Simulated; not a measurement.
# Cl6PdRb2, LDA with spin-orbit coupling: a self-consistent calculation at fixed positions

Program: an electronic-structure code (development build), plane waves with its own PAW datasets. The cell is a known structure type with other elements put in, at an estimated volume. It was generated, and needn't be a real material.

## Input

Lengths are in Å, energies in eV and positions fractional. Keys for the starting density, mixing and convergence are left out.

```yaml
crystal:
  lattice:
    - [0.0, 4.957959, 4.957959]
    - [4.957959, 0.0, 4.957959]
    - [4.957959, 4.957959, 0.0]
  atoms:
    - { symbol: Cl, position: [0.762, 0.238, 0.238] }
    - { symbol: Cl, position: [0.238, 0.762, 0.238] }
    - { symbol: Cl, position: [0.238, 0.762, 0.762] }
    - { symbol: Cl, position: [0.762, 0.238, 0.762] }
    - { symbol: Cl, position: [0.238, 0.238, 0.762] }
    - { symbol: Cl, position: [0.762, 0.762, 0.238] }
    - { symbol: Pd, position: [0.0, 0.0, 0.0] }
    - { symbol: Rb, position: [0.25, 0.25, 0.25] }
    - { symbol: Rb, position: [0.75, 0.75, 0.75] }
kpoints:
  mp_grid: { grid: [3, 3, 3], shift: [0.0, 0.0, 0.0] }
magnetization:
  noncollinear: true
  spin_orbit: true
scf:
  occupations: { method: fermi_dirac }
hamiltonian:
  pseudopotentials: { kind: paw_fr }
  xc: lda
basis:
  ecutwfc: 420
```

## Result

- Free energy: -19464.2097 eV per cell, -2162.6900 eV per atom (its zero depends on the PAW datasets)
- Energy extrapolated to zero smearing: -19464.2080 eV per cell
- Valence electrons: 78
- k-points at the start of the run: 4
- Spin: spinor wavefunctions, with every site's spin moment under 0.01 μB

Electrons near each atom are the smooth valence density's integral over a sphere (radii in Å: Cl 1.28, Pd 1.40, Rb 1.40). The spheres may overlap, only waves up to 11 Å⁻¹ are summed, and the values aren't ionic charges.

| Atom | Electrons |
|---|---|
| Cl 1 | 6.13 |
| Cl 2 | 6.13 |
| Cl 3 | 6.13 |
| Cl 4 | 6.13 |
| Cl 5 | 6.13 |
| Cl 6 | 6.13 |
| Pd 7 | 17.39 |
| Rb 8 | 7.43 |
| Rb 9 | 7.43 |

Long-wave Fourier components of the smooth valence density, as its integral over the cell times exp(-iG·r), in electrons:

| h k l | d, Å | Re | Im |
|---|---|---|---|
| 0 0 1 | 5.725 | 18.3 | 0.00 |
| 0 1 0 | 5.725 | 18.3 | 0.00 |
| 1 0 0 | 5.725 | 18.3 | 0.00 |
| 1 1 1 | 5.725 | 18.3 | 0.00 |
| 0 1 1 | 4.958 | 12.9 | 0.00 |
| 1 0 1 | 4.958 | 12.9 | 0.00 |
| 1 1 0 | 4.958 | 12.9 | 0.00 |
| 0 1 -1 | 3.506 | 14.3 | 0.00 |
| 1 0 -1 | 3.506 | 14.3 | 0.00 |
| 1 1 2 | 3.506 | 14.3 | 0.00 |
| 1 2 1 | 3.506 | 14.3 | 0.00 |
| 1 -1 0 | 3.506 | 14.3 | 0.00 |
| 2 1 1 | 3.506 | 14.3 | 0.00 |
| 0 1 2 | 2.990 | 10.9 | 0.00 |

This state isn't known to be the ground state.
